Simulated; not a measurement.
# Sc2V2O2C2, PBE with spin-orbit coupling: a self-consistent calculation at fixed positions

Program: an electronic-structure code (development build), plane waves with its own PAW datasets. The cell is a known structure type with other elements put in, at an estimated volume. It was generated, and needn't be a real material.

## Input

Lengths are in Å, energies in eV and positions fractional. Keys for the starting density, mixing and convergence are left out.

```yaml
crystal:
  lattice:
    - [1.586745, 2.748317, 0.0]
    - [-1.586745, 2.748317, 0.0]
    - [0.0, -1.832211, 9.772575]
  atoms:
    - { symbol: Sc, position: [0.0, 0.0, 0.0] }
    - { symbol: Sc, position: [0.5, 0.5, 0.5] }
    - { symbol: V, position: [0.73919, 0.73919, 0.21757], spin: 2, spin_axis: [0.0, -0.18427, 0.98287] }
    - { symbol: V, position: [0.26081, 0.26081, 0.78243], spin: 2, spin_axis: [0.0, -0.18427, 0.98287] }
    - { symbol: O, position: [0.19972, 0.19972, 0.59916] }
    - { symbol: O, position: [0.80028, 0.80028, 0.40084] }
    - { symbol: C, position: [0.61816, 0.61816, 0.85448] }
    - { symbol: C, position: [0.38184, 0.38184, 0.14552] }
kpoints:
  mp_grid: { grid: [7, 7, 2], shift: [0.0, 0.0, 0.5] }
magnetization:
  noncollinear: true
  spin_orbit: true
scf:
  occupations: { method: methfessel_paxton, width: 0.0356 }
hamiltonian:
  pseudopotentials: { kind: paw_fr }
  xc: pbe
basis:
  ecutwfc: 420
```

## Result

- Free energy: -11740.3888 eV per cell, -1467.5486 eV per atom (its zero depends on the PAW datasets)
- Energy extrapolated to zero smearing: -11740.3888 eV per cell
- Valence electrons: 68
- k-points at the start of the run: 28
- Spin: spinor wavefunctions, with every site's spin moment under 0.01 μB

Electrons near each atom are the smooth valence density's integral over a sphere (radii in Å: Sc 1.40, V 1.40, O 0.95, C 1.06). The spheres may overlap, only waves up to 11 Å⁻¹ are summed, and the values aren't ionic charges.

| Atom | Electrons |
|---|---|
| Sc 1 | 10.19 |
| Sc 2 | 10.31 |
| V 3 | 13.39 |
| V 4 | 13.39 |
| O 5 | 5.87 |
| O 6 | 5.87 |
| C 7 | 4.05 |
| C 8 | 4.05 |

Long-wave Fourier components of the smooth valence density, as its integral over the cell times exp(-iG·r), in electrons:

| h k l | d, Å | Re | Im |
|---|---|---|---|
| 0 0 1 | 9.773 | 0.32 | 0.00 |
| 0 0 2 | 4.886 | -0.68 | 0.00 |
| 0 0 3 | 3.257 | -12.4 | 0.00 |
| 0 1 0 | 2.736 | -1.60 | 0.00 |
| 1 0 0 | 2.736 | -1.60 | 0.00 |
| 1 1 -1 | 2.736 | -1.60 | 0.00 |
| 0 1 -1 | 2.701 | -9.99 | 0.00 |
| 1 0 -1 | 2.701 | -9.99 | 0.00 |
| 1 1 0 | 2.701 | -9.99 | 0.00 |
| 0 1 1 | 2.573 | 23.7 | 0.00 |
| 1 0 1 | 2.573 | 23.7 | 0.00 |
| 1 1 -2 | 2.573 | 23.7 | 0.00 |
| 0 1 -2 | 2.489 | 6.30 | 0.00 |
| 1 0 -2 | 2.489 | 6.30 | 0.00 |

This state isn't known to be the ground state.
